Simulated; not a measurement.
# Co2B2Y, PBE: a self-consistent calculation at fixed positions

Program: an electronic-structure code (development build), plane waves with its own PAW datasets. The cell is a known structure type with other elements put in, then strained and with its atoms displaced. It was generated, and needn't be a real material.

## Input

Lengths are in Å, energies in eV and positions fractional. Keys for the starting density, mixing and convergence are left out.

```yaml
crystal:
  lattice:
    - [-0.062427, 3.437314, -0.03321]
    - [3.475052, -0.062427, -0.071109]
    - [1.79892, 1.730694, -4.606209]
  atoms:
    - { symbol: Co, position: [0.73728, 0.220408, 0.54678] }
    - { symbol: Co, position: [0.194243, 0.741295, 0.510384] }
    - { symbol: B, position: [0.335995, 0.35311, 0.262202] }
    - { symbol: B, position: [0.659558, 0.625172, 0.739165] }
    - { symbol: "Y", position: [0.027463, 0.009877, 0.979241] }
kpoints:
  mp_grid: { grid: [6, 6, 4], shift: [0.5, 0.0, 0.0] }
magnetization:
  spin_polarized: false
scf:
  occupations: { method: fermi_dirac }
  lower_state_search: "off"
hamiltonian:
  pseudopotentials: { kind: paw }
  xc: pbe
basis:
  ecutwfc: 420
```

## Result

- Free energy: -14414.1294 eV per cell, -2882.8259 eV per atom (its zero depends on the PAW datasets)
- Energy extrapolated to zero smearing: -14414.0899 eV per cell
- Valence electrons: 51
- k-points at the start of the run: 72
- Spin: not polarised

Electrons near each atom are the smooth valence density's integral over a sphere (radii in Å: Co 1.39, B 1.15, Y 1.40). The spheres may overlap, only waves up to 11 Å⁻¹ are summed, and the values aren't ionic charges.

| Atom | Electrons |
|---|---|
| Co 1 | 17.73 |
| Co 2 | 17.77 |
| B 3 | 2.90 |
| B 4 | 3.47 |
| Y 5 | 9.23 |

Long-wave Fourier components of the smooth valence density, as its integral over the cell times exp(-iG·r), in electrons:

| h k l | d, Å | Re | Im |
|---|---|---|---|
| 0 0 1 | 4.551 | -21.6 | 6.30 |
| 0 1 1 | 3.289 | 4.92 | 0.16 |
| 1 0 1 | 3.236 | -3.31 | -0.52 |
| 0 1 0 | 3.200 | 5.42 | -0.27 |
| 1 0 0 | 3.192 | 7.46 | -0.23 |
| 1 -1 0 | 2.488 | -16.0 | -2.69 |
| 1 1 1 | 2.398 | -15.8 | -3.65 |
| 0 1 2 | 2.333 | 1.56 | 1.63 |
| 1 0 2 | 2.297 | 12.2 | -0.81 |
| 0 0 2 | 2.275 | 21.1 | -6.37 |
| 1 0 -1 | 2.251 | 4.29 | -1.20 |
| 0 1 -1 | 2.239 | 1.05 | -1.66 |
| 1 -1 -1 | 2.197 | 22.7 | 4.79 |
| 1 -1 1 | 2.169 | 22.8 | -1.56 |

This state isn't known to be the ground state.
